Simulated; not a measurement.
# Yb4Cd4Au4, PBE: a self-consistent calculation at fixed positions

Program: an electronic-structure code (development build), plane waves with its own PAW datasets. The cell matches entry 1510081 of the Crystallography Open Database, at 0.985 times its volume per atom.

## Input

Lengths are in Å, energies in eV and positions fractional. Keys for the starting density, mixing and convergence are left out.

```yaml
crystal:
  lattice:
    - [7.280696, 0.0, 0.0]
    - [0.0, 4.308273, 0.0]
    - [0.0, 0.0, 8.715261]
  atoms:
    - { symbol: Yb, position: [0.04325, 0.25, 0.6799] }
    - { symbol: Yb, position: [0.45675, 0.75, 0.1799] }
    - { symbol: Yb, position: [0.54325, 0.25, 0.8201] }
    - { symbol: Yb, position: [0.95675, 0.75, 0.3201] }
    - { symbol: Cd, position: [0.1398, 0.25, 0.05949] }
    - { symbol: Cd, position: [0.3602, 0.75, 0.55949] }
    - { symbol: Cd, position: [0.6398, 0.25, 0.44051] }
    - { symbol: Cd, position: [0.8602, 0.75, 0.94051] }
    - { symbol: Au, position: [0.24977, 0.25, 0.36901] }
    - { symbol: Au, position: [0.25023, 0.75, 0.86901] }
    - { symbol: Au, position: [0.74977, 0.25, 0.13099] }
    - { symbol: Au, position: [0.75023, 0.75, 0.63099] }
kpoints:
  mp_grid: { grid: [3, 4, 2], shift: [0.5, 0.5, 0.5] }
magnetization:
  spin_polarized: false
scf:
  occupations: { method: fermi_dirac }
  lower_state_search: "off"
hamiltonian:
  pseudopotentials: { kind: paw }
  xc: pbe
basis:
  ecutwfc: 420
```

## Result

- Free energy: -140802.8965 eV per cell, -11733.5747 eV per atom (its zero depends on the PAW datasets)
- Energy extrapolated to zero smearing: -140802.6806 eV per cell
- Valence electrons: 252
- k-points at the start of the run: 4
- Spin: not polarised

Electrons near each atom are the smooth valence density's integral over a sphere (radii in Å: Yb 1.40, Cd 1.40, Au 1.40). The spheres may overlap, only waves up to 11 Å⁻¹ are summed, and the values aren't ionic charges.

| Atom | Electrons |
|---|---|
| Yb 1 | 22.01 |
| Yb 2 | 22.01 |
| Yb 3 | 22.01 |
| Yb 4 | 22.01 |
| Cd 5 | 18.83 |
| Cd 6 | 18.83 |
| Cd 7 | 18.83 |
| Cd 8 | 18.83 |
| Au 9 | 17.93 |
| Au 10 | 17.93 |
| Au 11 | 17.93 |
| Au 12 | 17.93 |

Long-wave Fourier components of the smooth valence density, as its integral over the cell times exp(-iG·r), in electrons:

| h k l | d, Å | Re | Im |
|---|---|---|---|
| 1 0 1 | 5.588 | 7.20 | 0.00 |
| 1 0 -1 | 5.588 | 7.20 | 0.00 |
| 0 0 2 | 4.358 | -6.43 | 0.00 |
| 0 1 1 | 3.862 | 3.42 | 0.00 |
| 0 1 -1 | 3.862 | -3.42 | 0.00 |
| 1 0 2 | 3.739 | 7.87 | 0.00 |
| 1 0 -2 | 3.739 | -7.87 | 0.00 |
| 2 0 0 | 3.640 | -3.33 | 0.00 |
| 1 1 1 | 3.412 | 1.55 | 0.00 |
| 1 1 -1 | 3.412 | 1.55 | 0.00 |
| 1 -1 1 | 3.412 | -1.55 | 0.00 |
| 1 -1 -1 | 3.412 | -1.55 | 0.00 |
| 2 0 1 | 3.359 | 11.8 | 0.00 |
| 2 0 -1 | 3.359 | -11.8 | 0.00 |

This state isn't known to be the ground state.
